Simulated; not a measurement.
# Sc2Si2P2, PBE: a self-consistent calculation at fixed positions

Program: an electronic-structure code (development build), plane waves with its own PAW datasets. The cell is a known structure type with other elements put in, at an estimated volume. It was generated, and needn't be a real material.

## Input

Lengths are in Å, energies in eV and positions fractional. Keys for the starting density, mixing and convergence are left out.

```yaml
crystal:
  lattice:
    - [0.0, 3.988729, 0.0]
    - [3.988729, 0.0, 0.0]
    - [1.994364, 1.994364, -7.29314]
  atoms:
    - { symbol: Sc, position: [0.5, 0.0, 0.0] }
    - { symbol: Sc, position: [0.0, 0.5, 0.0] }
    - { symbol: Si, position: [0.12, 0.12, 0.76] }
    - { symbol: Si, position: [0.88, 0.88, 0.24] }
    - { symbol: P, position: [0.3249, 0.3249, 0.3502] }
    - { symbol: P, position: [0.6751, 0.6751, 0.6498] }
kpoints:
  mp_grid: { grid: [5, 5, 3], shift: [0.0, 0.0, 0.5] }
magnetization:
  spin_polarized: false
scf:
  occupations: { method: fermi_dirac }
  lower_state_search: "off"
hamiltonian:
  pseudopotentials: { kind: paw }
  xc: pbe
basis:
  ecutwfc: 420
```

## Result

- Free energy: -7052.9930 eV per cell, -1175.4988 eV per atom (its zero depends on the PAW datasets)
- Energy extrapolated to zero smearing: -7052.9314 eV per cell
- Valence electrons: 40
- k-points at the start of the run: 24
- Spin: not polarised

Electrons near each atom are the smooth valence density's integral over a sphere (radii in Å: Sc 1.40, Si 1.40, P 1.39). The spheres may overlap, only waves up to 11 Å⁻¹ are summed, and the values aren't ionic charges.

| Atom | Electrons |
|---|---|
| Sc 1 | 9.90 |
| Sc 2 | 9.90 |
| Si 3 | 3.18 |
| Si 4 | 3.18 |
| P 5 | 4.02 |
| P 6 | 4.02 |

Long-wave Fourier components of the smooth valence density, as its integral over the cell times exp(-iG·r), in electrons:

| h k l | d, Å | Re | Im |
|---|---|---|---|
| 0 0 1 | 7.293 | 15.1 | 0.00 |
| 0 1 0 | 3.848 | 0.30 | 0.00 |
| 1 0 0 | 3.848 | 0.30 | 0.00 |
| 0 1 1 | 3.848 | 0.30 | 0.00 |
| 1 0 1 | 3.848 | 0.30 | 0.00 |
| 0 0 2 | 3.647 | 10.0 | 0.00 |
| 0 1 -1 | 3.084 | 2.31 | 0.00 |
| 1 0 -1 | 3.084 | 2.31 | 0.00 |
| 0 1 2 | 3.084 | 2.31 | 0.00 |
| 1 0 2 | 3.084 | 2.31 | 0.00 |
| 1 1 1 | 2.821 | -7.41 | 0.00 |
| 1 -1 0 | 2.821 | -7.41 | 0.00 |
| 1 1 0 | 2.631 | -12.4 | 0.00 |
| 1 -1 1 | 2.631 | -12.4 | 0.00 |

This state isn't known to be the ground state.
